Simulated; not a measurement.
# CdNa4P2, a composed functional: a self-consistent calculation at fixed positions

Program: an electronic-structure code (development build), plane waves with its own PAW datasets. The cell is strained, with displaced atoms. It was generated, and needn't be a real material.

## Input

Lengths are in Å, energies in eV and positions fractional. Keys for the starting density, mixing and convergence are left out.

```yaml
crystal:
  lattice:
    - [2.71543, 4.838211, -0.142237]
    - [-2.837631, 4.908764, -0.121376]
    - [-2.829926, 1.418797, 8.92599]
  atoms:
    - { symbol: Cd, position: [0.986319, 0.020888, 0.004926] }
    - { symbol: Na, position: [0.372845, 0.226233, 0.166568] }
    - { symbol: Na, position: [0.622722, 0.789977, 0.828252] }
    - { symbol: P, position: [0.075499, 0.830985, 0.264365] }
    - { symbol: P, position: [0.930789, 0.144989, 0.743376] }
    - { symbol: Na, position: [0.196607, 0.569441, 0.629555] }
    - { symbol: Na, position: [0.79071, 0.420015, 0.374912] }
kpoints:
  mp_grid: { grid: [4, 4, 2], shift: [0.0, 0.0, 0.5] }
magnetization:
  spin_polarized: false
scf:
  occupations: { method: methfessel_paxton, width: 0.0198 }
  lower_state_search: "off"
hamiltonian:
  pseudopotentials: { kind: paw }
  xc: { exchange: { rpw86: 0.3, slater: 0.7 }, correlation: lyp }
basis:
  ecutwfc: 420
```

## Result

- Free energy: -15462.8223 eV per cell, -2208.9746 eV per atom (its zero depends on the PAW datasets)
- Energy extrapolated to zero smearing: -15462.8223 eV per cell
- Valence electrons: 66
- k-points at the start of the run: 16
- Spin: not polarised

Electrons near each atom are the smooth valence density's integral over a sphere (radii in Å: Cd 1.40, Na 1.40, P 1.39). The spheres may overlap, only waves up to 11 Å⁻¹ are summed, and the values aren't ionic charges.

| Atom | Electrons |
|---|---|
| Cd 1 | 18.95 |
| Na 2 | 8.17 |
| Na 3 | 8.17 |
| P 4 | 4.29 |
| P 5 | 4.28 |
| Na 6 | 8.15 |
| Na 7 | 8.15 |

Long-wave Fourier components of the smooth valence density, as its integral over the cell times exp(-iG·r), in electrons:

| h k l | d, Å | Re | Im |
|---|---|---|---|
| 0 0 1 | 8.950 | 14.7 | -0.27 |
| 1 1 0 | 4.835 | 12.9 | 0.24 |
| 0 1 1 | 4.781 | 15.1 | -1.94 |
| 1 0 0 | 4.670 | 16.5 | 1.34 |
| 0 1 0 | 4.612 | 9.73 | -2.48 |
| 1 0 -1 | 4.544 | 9.65 | 1.20 |
| 1 1 1 | 4.498 | 8.12 | -1.91 |
| 0 0 2 | 4.475 | 1.13 | -0.93 |
| 1 1 -1 | 4.045 | 7.98 | 0.95 |
| 0 1 2 | 3.909 | 4.85 | -2.77 |
| 1 0 1 | 3.828 | 5.75 | 0.72 |
| 0 1 -1 | 3.646 | 37.5 | -2.21 |
| 1 0 -2 | 3.628 | 37.2 | 2.73 |
| 1 1 2 | 3.513 | 36.8 | -1.05 |

This state isn't known to be the ground state.
